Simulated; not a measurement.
# CaCN2, LDA: a self-consistent calculation at fixed positions

Program: an electronic-structure code (development build), plane waves with its own PAW datasets. The cell matches entry 1010503 of the Crystallography Open Database, at 0.982 times its volume per atom.

## Input

Lengths are in Å, energies in eV and positions fractional. Keys for the starting density, mixing and convergence are left out.

```yaml
crystal:
  lattice:
    - [1.415056, -3.517392, 0.0]
    - [0.0, 2.043335, -3.193621]
    - [3.66406, 3.517392, 0.0]
  atoms:
    - { symbol: Ca, position: [0.0, 0.0, 0.0] }
    - { symbol: C, position: [0.5, 0.5, 0.5] }
    - { symbol: "N", position: [0.37, 0.63, 0.11] }
    - { symbol: "N", position: [0.63, 0.37, 0.89] }
kpoints:
  mp_grid: { grid: [6, 6, 4], shift: [0.0, 0.0, 0.5] }
magnetization:
  spin_polarized: false
scf:
  occupations: { method: fermi_dirac }
  lower_state_search: "off"
hamiltonian:
  pseudopotentials: { kind: paw }
  xc: lda
basis:
  ecutwfc: 420
```

## Result

- Free energy: -2756.9595 eV per cell, -689.2399 eV per atom (its zero depends on the PAW datasets)
- Energy extrapolated to zero smearing: -2756.9485 eV per cell
- Valence electrons: 24
- k-points at the start of the run: 42
- Spin: not polarised

Electrons near each atom are the smooth valence density's integral over a sphere (radii in Å: Ca 1.40, C 1.06, N 1.02). The spheres may overlap, only waves up to 11 Å⁻¹ are summed, and the values aren't ionic charges.

| Atom | Electrons |
|---|---|
| Ca 1 | 9.00 |
| C 2 | 3.20 |
| N 3 | 4.57 |
| N 4 | 4.57 |

Long-wave Fourier components of the smooth valence density, as its integral over the cell times exp(-iG·r), in electrons:

| h k l | d, Å | Re | Im |
|---|---|---|---|
| 0 0 1 | 4.583 | 11.0 | 0.00 |
| 1 -1 -1 | 3.194 | -1.11 | 0.00 |
| 0 1 0 | 3.194 | -1.12 | 0.00 |
| 1 0 0 | 3.194 | -1.12 | 0.00 |
| 0 1 1 | 2.963 | 7.29 | 0.00 |
| 1 0 -1 | 2.963 | 7.29 | 0.00 |
| 1 -1 0 | 2.963 | 7.29 | 0.00 |
| 1 -1 -2 | 2.374 | 0.89 | 0.00 |
| 1 0 1 | 2.374 | 0.89 | 0.00 |
| 0 1 -1 | 2.374 | 0.89 | 0.00 |
| 0 0 2 | 2.292 | 6.76 | 0.00 |
| 1 0 -2 | 2.108 | 5.36 | 0.00 |
| 0 1 2 | 2.108 | 5.36 | 0.00 |
| 1 -1 1 | 2.108 | 5.36 | 0.00 |

This state isn't known to be the ground state.
